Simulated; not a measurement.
# La2O2S, revPBE: a self-consistent calculation at fixed positions

Program: an electronic-structure code (development build), plane waves with its own PAW datasets. The cell is a known structure type with other elements put in, at an estimated volume. It was generated, and needn't be a real material.

## Input

Lengths are in Å, energies in eV and positions fractional. Keys for the starting density, mixing and convergence are left out.

```yaml
crystal:
  lattice:
    - [2.020502, 3.499608, 0.0]
    - [-2.020502, 3.499608, 0.0]
    - [0.0, 0.0, 7.073245]
  atoms:
    - { symbol: La, position: [0.3333, 0.3334, 0.29] }
    - { symbol: La, position: [0.6667, 0.6666, 0.71] }
    - { symbol: O, position: [0.3333, 0.3334, 0.62] }
    - { symbol: O, position: [0.6667, 0.6666, 0.38] }
    - { symbol: S, position: [0.0, 0.0, 0.0] }
kpoints:
  mp_grid: { grid: [5, 5, 3], shift: [0.0, 0.0, 0.5] }
magnetization:
  spin_polarized: false
scf:
  occupations: { method: fermi_dirac, width: 0.0151 }
  lower_state_search: "off"
hamiltonian:
  pseudopotentials: { kind: paw }
  xc: revpbe
basis:
  ecutwfc: 420
```

## Result

- Free energy: -14566.5530 eV per cell, -2913.3106 eV per atom (its zero depends on the PAW datasets)
- Energy extrapolated to zero smearing: -14566.5530 eV per cell
- Valence electrons: 40
- k-points at the start of the run: 24
- Spin: not polarised

Electrons near each atom are the smooth valence density's integral over a sphere (radii in Å: La 1.40, O 0.95, S 1.32). The spheres may overlap, only waves up to 11 Å⁻¹ are summed, and the values aren't ionic charges.

| Atom | Electrons |
|---|---|
| La 1 | 8.27 |
| La 2 | 8.27 |
| O 3 | 5.70 |
| O 4 | 5.70 |
| S 5 | 5.36 |

Long-wave Fourier components of the smooth valence density, as its integral over the cell times exp(-iG·r), in electrons:

| h k l | d, Å | Re | Im |
|---|---|---|---|
| 0 0 1 | 7.073 | -7.47 | 0.00 |
| 0 0 2 | 3.537 | -4.93 | 0.00 |
| 0 1 0 | 3.500 | -6.78 | 0.00 |
| 1 0 0 | 3.500 | -6.77 | 0.00 |
| 1 1 0 | 3.500 | -6.77 | 0.00 |
| 0 1 1 | 3.137 | 5.79 | 0.00 |
| 0 1 -1 | 3.137 | 9.24 | 0.00 |
| 1 0 1 | 3.137 | 5.78 | 0.00 |
| 1 0 -1 | 3.137 | 9.24 | 0.00 |
| 1 1 1 | 3.137 | 9.24 | 0.00 |
| 1 1 -1 | 3.137 | 5.78 | 0.00 |
| 0 1 2 | 2.488 | -0.50 | 0.00 |
| 0 1 -2 | 2.488 | 8.39 | 0.00 |
| 1 0 2 | 2.488 | -0.51 | 0.00 |

This state isn't known to be the ground state.
